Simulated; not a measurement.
# Rb3F6, PBE: a self-consistent calculation at fixed positions

Program: an electronic-structure code (development build), plane waves with its own PAW datasets. The system is an isolated atom, molecule or cluster in a periodic box.

## Input

Lengths are in Å, energies in eV and positions fractional. Keys for the starting density, mixing and convergence are left out.

```yaml
crystal:
  lattice:
    - [14.087368, 0.0, 0.0]
    - [0.0, 14.477259, 0.0]
    - [0.0, 0.0, 13.316149]
  atoms:
    - { symbol: Rb, position: [0.467508243, 0.519533157, 0.497033726] }
    - { symbol: F, position: [0.497096316, 0.670492634, 0.605660641] }
    - { symbol: F, position: [0.653656264, 0.550632897, 0.475062256] }
    - { symbol: F, position: [0.392687237, 0.444661173, 0.327247982] }
    - { symbol: F, position: [0.553160152, 0.354095441, 0.463432529] }
    - { symbol: F, position: [0.521113292, 0.460321633, 0.672752018] }
    - { symbol: F, position: [0.309332648, 0.620288971, 0.496621268] }
    - { symbol: Rb, position: [0.690667352, 0.698998068, 0.589111582] }
    - { symbol: Rb, position: [0.597657656, 0.301001932, 0.646096788] }
kpoints:
  mp_grid: { grid: [1, 1, 1], shift: [0.0, 0.0, 0.0] }
magnetization:
  spin_polarized: false
scf:
  occupations: { method: methfessel_paxton, width: 0.0579 }
  lower_state_search: "off"
hamiltonian:
  pseudopotentials: { kind: paw }
  xc: pbe
basis:
  ecutwfc: 420
```

## Result

- Free energy: -14646.4387 eV per cell, -1627.3821 eV per atom (its zero depends on the PAW datasets)
- Energy extrapolated to zero smearing: -14646.4260 eV per cell
- Valence electrons: 69
- k-points at the start of the run: 1
- Spin: not polarised

Electrons near each atom are the smooth valence density's integral over a sphere (radii in Å: Rb 1.40, F 0.96). The spheres may overlap, only waves up to 11 Å⁻¹ are summed, and the values aren't ionic charges.

| Atom | Electrons |
|---|---|
| Rb 1 | 7.48 |
| F 2 | 6.49 |
| F 3 | 6.52 |
| F 4 | 6.41 |
| F 5 | 6.49 |
| F 6 | 6.53 |
| F 7 | 6.41 |
| Rb 8 | 7.43 |
| Rb 9 | 7.45 |

Long-wave Fourier components of the smooth valence density, as its integral over the cell times exp(-iG·r), in electrons:

| h k l | d, Å | Re | Im |
|---|---|---|---|
| 0 1 0 | 14.477 | -47.0 | 4.55 |
| 1 0 0 | 14.087 | -51.1 | 8.42 |
| 0 0 1 | 13.316 | -53.5 | 12.0 |
| 1 1 0 | 10.096 | 36.9 | 1.00 |
| 1 -1 0 | 10.096 | 34.9 | -3.16 |
| 0 1 1 | 9.801 | 33.1 | -10.5 |
| 0 1 -1 | 9.801 | 39.8 | -3.92 |
| 1 0 1 | 9.677 | 27.8 | -17.0 |
| 1 0 -1 | 9.677 | 49.2 | 2.95 |
| 1 1 1 | 8.045 | -20.8 | 7.37 |
| 1 1 -1 | 8.045 | -35.2 | -2.62 |
| 1 -1 1 | 8.045 | -22.1 | 3.96 |
| 1 -1 -1 | 8.045 | -29.9 | -1.62 |
| 0 2 0 | 7.239 | 7.35 | -4.18 |

This state isn't known to be the ground state.
